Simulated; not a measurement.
# KAlS2O8, PBE: a self-consistent calculation at fixed positions

Program: an electronic-structure code (development build), plane waves with its own PAW datasets. The cell is strained, with displaced atoms. It was generated, and needn't be a real material.

## Input

Lengths are in Å, energies in eV and positions fractional. Keys for the starting density, mixing and convergence are left out.

```yaml
crystal:
  lattice:
    - [4.770309, 0.099921, 0.042279]
    - [-2.29862, 3.82877, 0.051488]
    - [0.071514, 0.141851, 8.020292]
  atoms:
    - { symbol: K, position: [0.010825, 0.004294, 0.995683] }
    - { symbol: Al, position: [0.002896, 0.987411, 0.502484] }
    - { symbol: S, position: [0.31956, 0.660832, 0.220203] }
    - { symbol: S, position: [0.662501, 0.313582, 0.773941] }
    - { symbol: O, position: [0.34931, 0.676837, 0.014787] }
    - { symbol: O, position: [0.659117, 0.328037, 0.98843] }
    - { symbol: O, position: [0.342095, 0.350072, 0.315266] }
    - { symbol: O, position: [0.650093, 0.991173, 0.311394] }
    - { symbol: O, position: [0.014731, 0.66274, 0.314649] }
    - { symbol: O, position: [0.328181, 0.322051, 0.67955] }
    - { symbol: O, position: [0.994087, 0.673428, 0.679752] }
    - { symbol: O, position: [0.667333, 0.019793, 0.680453] }
kpoints:
  mp_grid: { grid: [4, 5, 3], shift: [0.0, 0.0, 0.0] }
magnetization:
  spin_polarized: false
scf:
  occupations: { method: fermi_dirac }
  lower_state_search: "off"
hamiltonian:
  pseudopotentials: { kind: paw }
  xc: pbe
basis:
  ecutwfc: 420
```

## Result

- Free energy: -8412.0086 eV per cell, -701.0007 eV per atom (its zero depends on the PAW datasets)
- Energy extrapolated to zero smearing: -8412.0083 eV per cell
- Valence electrons: 72
- k-points at the start of the run: 31
- Spin: not polarised

Electrons near each atom are the smooth valence density's integral over a sphere (radii in Å: K 1.40, Al 1.40, S 1.32, O 0.95). The spheres may overlap, only waves up to 11 Å⁻¹ are summed, and the values aren't ionic charges.

| Atom | Electrons |
|---|---|
| K 1 | 7.94 |
| Al 2 | 1.98 |
| S 3 | 7.32 |
| S 4 | 7.00 |
| O 5 | 5.64 |
| O 6 | 5.54 |
| O 7 | 5.72 |
| O 8 | 5.61 |
| O 9 | 5.71 |
| O 10 | 5.58 |
| O 11 | 5.66 |
| O 12 | 5.81 |

Long-wave Fourier components of the smooth valence density, as the integral over the cell of the density times exp(-iG·r), in electrons:

| h k l | d, Å | Re | Im |
|---|---|---|---|
| 0 0 1 | 8.015 | 4.97 | -0.15 |
| 1 0 0 | 4.140 | -2.27 | -1.03 |
| 0 0 2 | 4.008 | -9.60 | -0.91 |
| 1 -1 0 | 3.985 | -2.28 | -0.48 |
| 0 1 0 | 3.874 | -0.69 | -0.42 |
| 1 0 1 | 3.729 | -7.02 | 0.72 |
| 1 0 -1 | 3.629 | 5.77 | -0.81 |
| 1 -1 -1 | 3.574 | -6.20 | -0.40 |
| 1 -1 1 | 3.561 | 6.76 | 0.86 |
| 0 1 1 | 3.538 | 7.20 | 1.42 |
| 0 1 -1 | 3.440 | -5.98 | -1.37 |
| 1 0 2 | 2.929 | 0.76 | -0.16 |
| 0 1 2 | 2.837 | 4.45 | -0.12 |
| 1 0 -2 | 2.832 | 4.14 | 0.09 |

This state isn't known to be the ground state.
